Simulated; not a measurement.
# Sr2CaMoO6, BLYP: a self-consistent calculation at fixed positions

Program: an electronic-structure code (development build), plane waves with its own PAW datasets. The cell is a known structure type with other elements put in, at an estimated volume. It was generated, and needn't be a real material.

## Input

Lengths are in Å, energies in eV and positions fractional. Keys for the starting density, mixing and convergence are left out.

```yaml
crystal:
  lattice:
    - [0.0, 4.123726, 4.123726]
    - [4.123726, 0.0, 4.123726]
    - [4.123726, 4.123726, 0.0]
  atoms:
    - { symbol: Sr, position: [0.25, 0.25, 0.25] }
    - { symbol: Sr, position: [0.75, 0.75, 0.75] }
    - { symbol: Ca, position: [0.0, 0.0, 0.0] }
    - { symbol: Mo, position: [0.5, 0.5, 0.5] }
    - { symbol: O, position: [0.72814, 0.27186, 0.27186] }
    - { symbol: O, position: [0.27186, 0.72814, 0.27186] }
    - { symbol: O, position: [0.27186, 0.72814, 0.72814] }
    - { symbol: O, position: [0.72814, 0.27186, 0.72814] }
    - { symbol: O, position: [0.27186, 0.27186, 0.72814] }
    - { symbol: O, position: [0.72814, 0.72814, 0.27186] }
kpoints:
  mp_grid: { grid: [4, 4, 4], shift: [0.0, 0.0, 0.0] }
magnetization:
  spin_polarized: false
scf:
  occupations: { method: fermi_dirac }
  lower_state_search: "off"
hamiltonian:
  pseudopotentials: { kind: paw }
  xc: blyp
basis:
  ecutwfc: 420
```

## Result

- Free energy: -17333.6192 eV per cell, -1733.3619 eV per atom (its zero depends on the PAW datasets)
- Energy extrapolated to zero smearing: -17333.6192 eV per cell
- Valence electrons: 80
- k-points at the start of the run: 8
- Spin: not polarised

Electrons near each atom are the smooth valence density's integral over a sphere (radii in Å: Sr 1.40, Ca 1.40, Mo 1.40, O 0.95). The spheres may overlap, only waves up to 11 Å⁻¹ are summed, and the values aren't ionic charges.

| Atom | Electrons |
|---|---|
| Sr 1 | 7.94 |
| Sr 2 | 7.94 |
| Ca 3 | 8.91 |
| Mo 4 | 14.15 |
| O 5 | 5.76 |
| O 6 | 5.76 |
| O 7 | 5.76 |
| O 8 | 5.76 |
| O 9 | 5.76 |
| O 10 | 5.76 |

Long-wave Fourier components of the smooth valence density, as its integral over the cell times exp(-iG·r), in electrons:

| h k l | d, Å | Re | Im |
|---|---|---|---|
| 0 0 1 | 4.762 | -7.31 | 0.00 |
| 0 1 0 | 4.762 | -7.31 | 0.00 |
| 1 0 0 | 4.762 | -7.31 | 0.00 |
| 1 1 1 | 4.762 | -7.31 | 0.00 |
| 0 1 1 | 4.124 | 15.2 | 0.00 |
| 1 0 1 | 4.124 | 15.2 | 0.00 |
| 1 1 0 | 4.124 | 15.2 | 0.00 |
| 0 1 -1 | 2.916 | 13.4 | 0.00 |
| 1 0 -1 | 2.916 | 13.4 | 0.00 |
| 1 1 2 | 2.916 | 13.4 | 0.00 |
| 1 2 1 | 2.916 | 13.4 | 0.00 |
| 1 -1 0 | 2.916 | 13.4 | 0.00 |
| 2 1 1 | 2.916 | 13.4 | 0.00 |
| 1 1 -1 | 2.487 | -0.23 | 0.00 |

This state isn't known to be the ground state.
